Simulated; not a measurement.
# Ga2Dy, PBE: a self-consistent calculation at fixed positions

Program: an electronic-structure code (development build), plane waves with its own PAW datasets. The cell matches entry 1524506 of the Crystallography Open Database, at 0.972 times its volume per atom.

## Input

Lengths are in Å, energies in eV and positions fractional. Keys for the starting density, mixing and convergence are left out.

```yaml
crystal:
  lattice:
    - [2.079659, 3.602075, 0.0]
    - [-2.079659, 3.602075, 0.0]
    - [0.0, 0.0, 4.027576]
  atoms:
    - { symbol: Ga, position: [0.3333, 0.3334, 0.5] }
    - { symbol: Ga, position: [0.6666, 0.6667, 0.5] }
    - { symbol: Dy, position: [0.0, 0.0, 0.0] }
kpoints:
  mp_grid: { grid: [5, 5, 5], shift: [0.0, 0.0, 0.5] }
magnetization:
  spin_polarized: false
scf:
  occupations: { method: fermi_dirac }
  lower_state_search: "off"
hamiltonian:
  pseudopotentials: { kind: paw }
  xc: pbe
basis:
  ecutwfc: 420
```

## Result

- Free energy: -18169.5098 eV per cell, -6056.5033 eV per atom (its zero depends on the PAW datasets)
- Energy extrapolated to zero smearing: -18169.1103 eV per cell
- Valence electrons: 46
- k-points at the start of the run: 27
- Spin: not polarised

Electrons near each atom are the smooth valence density's integral over a sphere (radii in Å: Ga 1.40, Dy 1.40). The spheres may overlap, only waves up to 11 Å⁻¹ are summed, and the values aren't ionic charges.

| Atom | Electrons |
|---|---|
| Ga 1 | 12.30 |
| Ga 2 | 12.30 |
| Dy 3 | 18.00 |

Long-wave Fourier components of the smooth valence density, as its integral over the cell times exp(-iG·r), in electrons:

| h k l | d, Å | Re | Im |
|---|---|---|---|
| 0 0 1 | 4.028 | -5.79 | 0.00 |
| 0 1 0 | 3.602 | 4.19 | 0.00 |
| 1 0 0 | 3.602 | 4.19 | 0.00 |
| 1 1 0 | 3.602 | 4.20 | 0.00 |
| 0 1 1 | 2.685 | 20.1 | 0.00 |
| 0 1 -1 | 2.685 | 20.1 | 0.00 |
| 1 0 1 | 2.685 | 20.1 | 0.00 |
| 1 0 -1 | 2.685 | 20.1 | 0.00 |
| 1 1 1 | 2.685 | 20.1 | 0.00 |
| 1 1 -1 | 2.685 | 20.1 | 0.00 |
| 1 -1 0 | 2.080 | 23.3 | 0.01 |
| 1 2 0 | 2.080 | 23.3 | 0.00 |
| 2 1 0 | 2.080 | 23.3 | 0.00 |
| 0 0 2 | 2.014 | 22.7 | 0.00 |

This state isn't known to be the ground state.
